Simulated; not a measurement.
# Ta12, a composed functional: a self-consistent calculation at fixed positions

Program: an electronic-structure code (development build), plane waves with its own PAW datasets. The cell is a slab in vacuum. It was generated, and needn't be a real material.

## Input

Lengths are in Å, energies in eV and positions fractional. Keys for the starting density, mixing and convergence are left out.

```yaml
crystal:
  lattice:
    - [2.93298, 0.0, 0.0]
    - [-0.999733, -2.681824, 0.0]
    - [0.0, 0.0, 43.13730177]
  atoms:
    - { symbol: Ta, position: [0.718946, 0.769611, 0.19704524] }
    - { symbol: Ta, position: [0.142802, 0.242284, 0.25484592] }
    - { symbol: Ta, position: [0.599989, 0.758595, 0.30835894] }
    - { symbol: Ta, position: [0.024876, 0.233522, 0.3631072] }
    - { symbol: Ta, position: [0.421456, 0.692449, 0.4193374] }
    - { symbol: Ta, position: [0.848254, 0.178039, 0.47233716] }
    - { symbol: Ta, position: [0.262723, 0.642852, 0.52702037] }
    - { symbol: Ta, position: [0.702294, 0.182168, 0.58389032] }
    - { symbol: Ta, position: [0.094849, 0.658258, 0.63899822] }
    - { symbol: Ta, position: [0.528066, 0.171215, 0.69421998] }
    - { symbol: Ta, position: [0.96756, 0.615, 0.74619053] }
    - { symbol: Ta, position: [0.42569, 0.10845, 0.80295476] }
kpoints:
  mp_grid: { grid: [7, 7, 1], shift: [0.0, 0.5, 0.0] }
magnetization:
  spin_polarized: false
scf:
  occupations: { method: fermi_dirac }
  lower_state_search: "off"
hamiltonian:
  pseudopotentials: { kind: paw }
  xc:
    exchange: { pbe: { weight: 1.0, kappa: 0.774, mu: 0.1878 } }
    correlation: { pbe: { weight: 1.0, beta: 0.0858 } }
efield:
  axis: 3
  dipole_correction: true
  amplitude: -0.132
basis:
  ecutwfc: 420
```

## Result

- Free energy: -118508.7510 eV per cell, -9875.7293 eV per atom (its zero depends on the PAW datasets)
- Energy extrapolated to zero smearing: -118508.4818 eV per cell
- Valence electrons: 156
- k-points at the start of the run: 25
- Spin: not polarised

Electrons near each atom are the smooth valence density's integral over a sphere (radii in Å: Ta 1.40). The spheres may overlap, only waves up to 11 Å⁻¹ are summed, and the values aren't ionic charges.

| Atom | Electrons |
|---|---|
| Ta 1 | 11.07 |
| Ta 2 | 11.24 |
| Ta 3 | 11.30 |
| Ta 4 | 11.26 |
| Ta 5 | 11.30 |
| Ta 6 | 11.33 |
| Ta 7 | 11.24 |
| Ta 8 | 11.24 |
| Ta 9 | 11.27 |
| Ta 10 | 11.34 |
| Ta 11 | 11.31 |
| Ta 12 | 11.09 |

Long-wave Fourier components of the smooth valence density, as its integral over the cell times exp(-iG·r), in electrons:

| h k l | d, Å | Re | Im |
|---|---|---|---|
| 0 0 1 | 43.137 | -66.1 | 0.37 |
| 0 0 2 | 21.569 | -31.9 | 0.38 |
| 0 0 3 | 14.379 | 2.24 | -1.10 |
| 0 0 4 | 10.784 | 17.6 | 0.81 |
| 0 0 5 | 8.627 | 10.6 | -0.49 |
| 0 0 6 | 7.190 | -1.04 | 0.94 |
| 0 0 7 | 6.162 | -8.64 | -1.33 |
| 0 0 8 | 5.392 | -8.64 | 0.90 |
| 0 0 9 | 4.793 | -0.37 | -0.03 |
| 0 0 10 | 4.314 | 8.95 | -0.77 |
| 0 0 11 | 3.922 | 9.28 | 1.38 |
| 0 0 12 | 3.595 | -2.67 | -1.39 |
| 0 0 13 | 3.318 | -12.2 | 1.01 |
| 0 0 14 | 3.081 | -5.59 | -1.49 |

This state isn't known to be the ground state.
